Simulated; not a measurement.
# Mg6Pt2, PBE: a self-consistent calculation at fixed positions

Program: an electronic-structure code (development build), plane waves with its own PAW datasets. The cell is strained, with displaced atoms. It was generated, and needn't be a real material.

## Input

Lengths are in Å, energies in eV and positions fractional. Keys for the starting density, mixing and convergence are left out.

```yaml
crystal:
  lattice:
    - [4.427271, -0.000631, 0.004548]
    - [-2.214182, 3.842514, 0.003807]
    - [0.008269, 0.012767, 8.057428]
  atoms:
    - { symbol: Mg, position: [0.973124, 0.00334, 0.258515] }
    - { symbol: Mg, position: [0.004299, 0.011364, 0.750422] }
    - { symbol: Pt, position: [0.339515, 0.640308, 0.249627] }
    - { symbol: Pt, position: [0.68341, 0.324453, 0.742862] }
    - { symbol: Mg, position: [0.34288, 0.69202, 0.585558] }
    - { symbol: Mg, position: [0.695984, 0.345318, 0.085015] }
    - { symbol: Mg, position: [0.323579, 0.649109, 0.919468] }
    - { symbol: Mg, position: [0.674964, 0.354206, 0.42168] }
kpoints:
  mp_grid: { grid: [5, 5, 3], shift: [0.5, 0.5, 0.0] }
magnetization:
  spin_polarized: false
scf:
  occupations: { method: fermi_dirac }
  lower_state_search: "off"
hamiltonian:
  pseudopotentials: { kind: paw }
  xc: pbe
basis:
  ecutwfc: 420
```

## Result

- Free energy: -36592.4669 eV per cell, -4574.0584 eV per atom (its zero depends on the PAW datasets)
- Energy extrapolated to zero smearing: -36592.4088 eV per cell
- Valence electrons: 96
- k-points at the start of the run: 38
- Spin: not polarised

Electrons near each atom are the smooth valence density's integral over a sphere (radii in Å: Mg 1.40, Pt 1.40). The spheres may overlap, only waves up to 11 Å⁻¹ are summed, and the values aren't ionic charges.

| Atom | Electrons |
|---|---|
| Mg 1 | 9.41 |
| Mg 2 | 9.37 |
| Pt 3 | 17.19 |
| Pt 4 | 17.18 |
| Mg 5 | 9.20 |
| Mg 6 | 9.17 |
| Mg 7 | 9.18 |
| Mg 8 | 9.23 |

Long-wave Fourier components of the smooth valence density, as its integral over the cell times exp(-iG·r), in electrons:

| h k l | d, Å | Re | Im |
|---|---|---|---|
| 0 0 1 | 8.057 | -1.24 | 0.14 |
| 0 0 2 | 4.029 | -26.7 | -1.01 |
| 0 1 0 | 3.842 | -15.4 | -1.39 |
| 1 -1 0 | 3.837 | -13.1 | 4.12 |
| 1 0 0 | 3.836 | -10.8 | 2.84 |
| 0 1 1 | 3.472 | 6.90 | 2.81 |
| 1 0 1 | 3.468 | -5.49 | -0.07 |
| 1 -1 1 | 3.464 | 9.27 | -2.18 |
| 0 1 -1 | 3.464 | -9.60 | -3.41 |
| 1 -1 -1 | 3.464 | -9.76 | 5.70 |
| 1 0 -1 | 3.459 | 8.13 | -1.74 |
| 0 1 2 | 2.785 | -10.5 | 1.87 |
| 1 0 2 | 2.783 | -9.03 | 0.19 |
| 1 -1 2 | 2.779 | -12.0 | -0.30 |

This state isn't known to be the ground state.
